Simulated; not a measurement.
# Ba3Bi3Ti3, PBE: a self-consistent calculation at fixed positions

Program: an electronic-structure code (development build), plane waves with its own PAW datasets. The cell is a known structure type with other elements put in, at an estimated volume. It was generated, and needn't be a real material.

## Input

Lengths are in Å, energies in eV and positions fractional. Keys for the starting density, mixing and convergence are left out.

```yaml
crystal:
  lattice:
    - [4.19486, 7.265706, 0.0]
    - [-4.19486, 7.265706, 0.0]
    - [0.0, 0.0, 4.971722]
  atoms:
    - { symbol: Ba, position: [0.4195, 0.5805, 0.0] }
    - { symbol: Ba, position: [0.5805, 0.0, 0.0] }
    - { symbol: Ba, position: [0.0, 0.4195, 0.0] }
    - { symbol: Bi, position: [0.0, 0.0, 0.0] }
    - { symbol: Ti, position: [0.241, 0.0, 0.5] }
    - { symbol: Ti, position: [0.0, 0.759, 0.5] }
    - { symbol: Ti, position: [0.759, 0.241, 0.5] }
    - { symbol: Bi, position: [0.6667, 0.6666, 0.5] }
    - { symbol: Bi, position: [0.3333, 0.3334, 0.5] }
kpoints:
  mp_grid: { grid: [3, 3, 4], shift: [0.0, 0.0, 0.0] }
magnetization:
  spin_polarized: false
scf:
  occupations: { method: cold, width: 0.0933 }
  lower_state_search: "off"
hamiltonian:
  pseudopotentials: { kind: paw }
  xc: pbe
basis:
  ecutwfc: 420
```

## Result

- Free energy: -62537.7339 eV per cell, -6948.6371 eV per atom (its zero depends on the PAW datasets)
- Energy extrapolated to zero smearing: -62537.7396 eV per cell
- Valence electrons: 111
- k-points at the start of the run: 12
- Spin: not polarised

Electrons near each atom are the smooth valence density's integral over a sphere (radii in Å: Ba 1.40, Bi 1.40, Ti 1.40). The spheres may overlap, only waves up to 11 Å⁻¹ are summed, and the values aren't ionic charges.

| Atom | Electrons |
|---|---|
| Ba 1 | 7.40 |
| Ba 2 | 7.40 |
| Ba 3 | 7.40 |
| Bi 4 | 12.87 |
| Ti 5 | 10.45 |
| Ti 6 | 10.45 |
| Ti 7 | 10.45 |
| Bi 8 | 12.96 |
| Bi 9 | 12.96 |

Long-wave Fourier components of the smooth valence density, as its integral over the cell times exp(-iG·r), in electrons:

| h k l | d, Å | Re | Im |
|---|---|---|---|
| 0 1 0 | 7.266 | 5.99 | 0.00 |
| 1 0 0 | 7.266 | 6.01 | 0.00 |
| 1 1 0 | 7.266 | 6.01 | 0.00 |
| 0 0 1 | 4.972 | -21.6 | 0.00 |
| 1 2 0 | 4.195 | 17.2 | -6.74 |
| 1 -1 0 | 4.195 | 17.2 | -6.74 |
| 2 1 0 | 4.195 | 17.2 | 6.74 |
| 0 1 1 | 4.103 | 6.91 | 0.00 |
| 0 1 -1 | 4.103 | 6.91 | 0.00 |
| 1 0 1 | 4.103 | 6.90 | 0.00 |
| 1 0 -1 | 4.103 | 6.90 | 0.00 |
| 1 1 1 | 4.103 | 6.90 | 0.00 |
| 1 1 -1 | 4.103 | 6.90 | 0.00 |
| 0 2 0 | 3.633 | 1.29 | 0.00 |

This state isn't known to be the ground state.
